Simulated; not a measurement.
# Mn2Ti2O6, a composed functional: a self-consistent calculation at fixed positions

Program: an electronic-structure code (development build), plane waves with its own PAW datasets. The cell is disordered. It was generated, and needn't be a real material.

## Input

Lengths are in Å, energies in eV and positions fractional. Keys for the starting density, mixing and convergence are left out.

```yaml
crystal:
  lattice:
    - [4.743461, -0.312774, 0.098537]
    - [0.518912, 4.839894, -0.512851]
    - [-0.398161, -0.244959, 5.070146]
  atoms:
    - { symbol: Mn, position: [0.620059, 0.875274, 0.967348] }
    - { symbol: Mn, position: [0.107862, 0.889358, 0.718467] }
    - { symbol: Ti, position: [0.436501, 0.351457, 0.725054] }
    - { symbol: Ti, position: [0.902739, 0.246053, 0.363661] }
    - { symbol: O, position: [0.92965, 0.523206, 0.841582] }
    - { symbol: O, position: [0.307586, 0.351502, 0.164786] }
    - { symbol: O, position: [0.231473, 0.672684, 0.051741] }
    - { symbol: O, position: [0.681641, 0.857475, 0.530348] }
    - { symbol: O, position: [0.00629, 0.695229, 0.306503] }
    - { symbol: O, position: [0.377576, 0.723803, 0.370723] }
kpoints:
  mp_grid: { grid: [4, 4, 4], shift: [0.5, 0.5, 0.5] }
magnetization:
  spin_polarized: false
scf:
  occupations: { method: fermi_dirac }
  lower_state_search: "off"
hamiltonian:
  pseudopotentials: { kind: paw }
  xc: { exchange: r2scan, correlation: pbesol }
basis:
  ecutwfc: 500
```

## Result

- Free energy: -16228.0685 eV per cell, -1622.8068 eV per atom (its zero depends on the PAW datasets)
- Energy extrapolated to zero smearing: -16227.9080 eV per cell
- Valence electrons: 90
- k-points at the start of the run: 32
- Spin: not polarised

Electrons near each atom are the smooth valence density's integral over a sphere (radii in Å: Mn 1.40, Ti 1.40, O 0.95). The spheres may overlap, only waves up to 11 Å⁻¹ are summed, and the values aren't ionic charges.

| Atom | Electrons |
|---|---|
| Mn 1 | 14.20 |
| Mn 2 | 14.38 |
| Ti 3 | 10.50 |
| Ti 4 | 10.44 |
| O 5 | 5.53 |
| O 6 | 5.50 |
| O 7 | 5.56 |
| O 8 | 5.53 |
| O 9 | 5.54 |
| O 10 | 5.50 |

Long-wave Fourier components of the smooth valence density, as its integral over the cell times exp(-iG·r), in electrons:

| h k l | d, Å | Re | Im |
|---|---|---|---|
| 0 0 1 | 5.020 | 2.24 | 7.93 |
| 0 1 0 | 4.829 | 3.27 | 15.4 |
| 1 0 0 | 4.746 | 2.57 | -4.51 |
| 0 1 -1 | 3.793 | 2.99 | -0.42 |
| 1 0 -1 | 3.536 | -9.83 | 1.73 |
| 1 1 0 | 3.437 | 0.90 | 9.13 |
| 1 0 1 | 3.368 | -6.71 | -3.61 |
| 1 -1 0 | 3.335 | -1.64 | 6.64 |
| 0 1 1 | 3.234 | -5.21 | 13.0 |
| 1 1 -1 | 3.055 | -8.81 | 3.53 |
| 1 -1 1 | 2.879 | 14.6 | 13.5 |
| 1 -1 -1 | 2.686 | -18.4 | -3.89 |
| 1 1 1 | 2.659 | -15.9 | 6.45 |
| 0 0 2 | 2.510 | -6.73 | 7.09 |

This state isn't known to be the ground state.
